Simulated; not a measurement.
# Au2Se8I2, PBE: a self-consistent calculation at fixed positions

Program: an electronic-structure code (development build), plane waves with its own PAW datasets. The cell is a known structure type with other elements put in, at an estimated volume. It was generated, and needn't be a real material.

## Input

Lengths are in Å, energies in eV and positions fractional. Keys for the starting density, mixing and convergence are left out.

```yaml
crystal:
  lattice:
    - [4.668616, 0.0, 0.0]
    - [0.0, 8.051688, 0.0]
    - [-0.508639, 0.0, 8.741849]
  atoms:
    - { symbol: Au, position: [0.5, 0.0, 0.0] }
    - { symbol: Au, position: [0.5, 0.5, 0.0] }
    - { symbol: Se, position: [0.0742, 0.25, 0.6384] }
    - { symbol: Se, position: [0.9258, 0.75, 0.3616] }
    - { symbol: Se, position: [0.4162, 0.0013, 0.6951] }
    - { symbol: Se, position: [0.5838, 0.5013, 0.3049] }
    - { symbol: Se, position: [0.5838, 0.9987, 0.3049] }
    - { symbol: Se, position: [0.4162, 0.4987, 0.6951] }
    - { symbol: I, position: [0.9752, 0.25, 0.3423] }
    - { symbol: I, position: [0.0248, 0.75, 0.6577] }
    - { symbol: Se, position: [0.1445, 0.25, 0.0623] }
    - { symbol: Se, position: [0.8555, 0.75, 0.9377] }
kpoints:
  mp_grid: { grid: [4, 3, 2], shift: [0.0, 0.0, 0.0] }
magnetization:
  spin_polarized: false
scf:
  occupations: { method: fermi_dirac, width: 0.1395 }
  lower_state_search: "off"
hamiltonian:
  pseudopotentials: { kind: paw }
  xc: pbe
basis:
  ecutwfc: 420
```

## Result

- Free energy: -85070.8750 eV per cell, -7089.2396 eV per atom (its zero depends on the PAW datasets)
- Energy extrapolated to zero smearing: -85070.5929 eV per cell
- Valence electrons: 200
- k-points at the start of the run: 12
- Spin: not polarised

Electrons near each atom are the smooth valence density's integral over a sphere (radii in Å: Au 1.40, Se 1.40, I 1.40). The spheres may overlap, only waves up to 11 Å⁻¹ are summed, and the values aren't ionic charges.

| Atom | Electrons |
|---|---|
| Au 1 | 17.70 |
| Au 2 | 17.70 |
| Se 3 | 14.87 |
| Se 4 | 14.87 |
| Se 5 | 14.83 |
| Se 6 | 14.83 |
| Se 7 | 14.83 |
| Se 8 | 14.83 |
| I 9 | 15.07 |
| I 10 | 15.07 |
| Se 11 | 14.89 |
| Se 12 | 14.89 |

Long-wave Fourier components of the smooth valence density, as its integral over the cell times exp(-iG·r), in electrons:

| h k l | d, Å | Re | Im |
|---|---|---|---|
| 0 0 1 | 8.742 | 6.50 | 0.00 |
| 0 1 1 | 5.922 | -12.8 | 0.00 |
| 0 1 -1 | 5.922 | 12.8 | 0.00 |
| 1 0 0 | 4.661 | -10.4 | 0.00 |
| 0 0 2 | 4.371 | -6.48 | 0.00 |
| 1 0 -1 | 4.216 | -56.4 | 0.00 |
| 1 1 0 | 4.034 | -27.6 | 0.00 |
| 1 -1 0 | 4.034 | 27.6 | 0.00 |
| 0 2 0 | 4.026 | 4.04 | 0.00 |
| 1 0 1 | 4.017 | 0.81 | 0.00 |
| 0 1 2 | 3.841 | -20.1 | 0.00 |
| 0 1 -2 | 3.841 | 20.1 | 0.00 |
| 1 1 -1 | 3.735 | -3.74 | 0.00 |
| 1 -1 -1 | 3.735 | 3.74 | 0.00 |

This state isn't known to be the ground state.
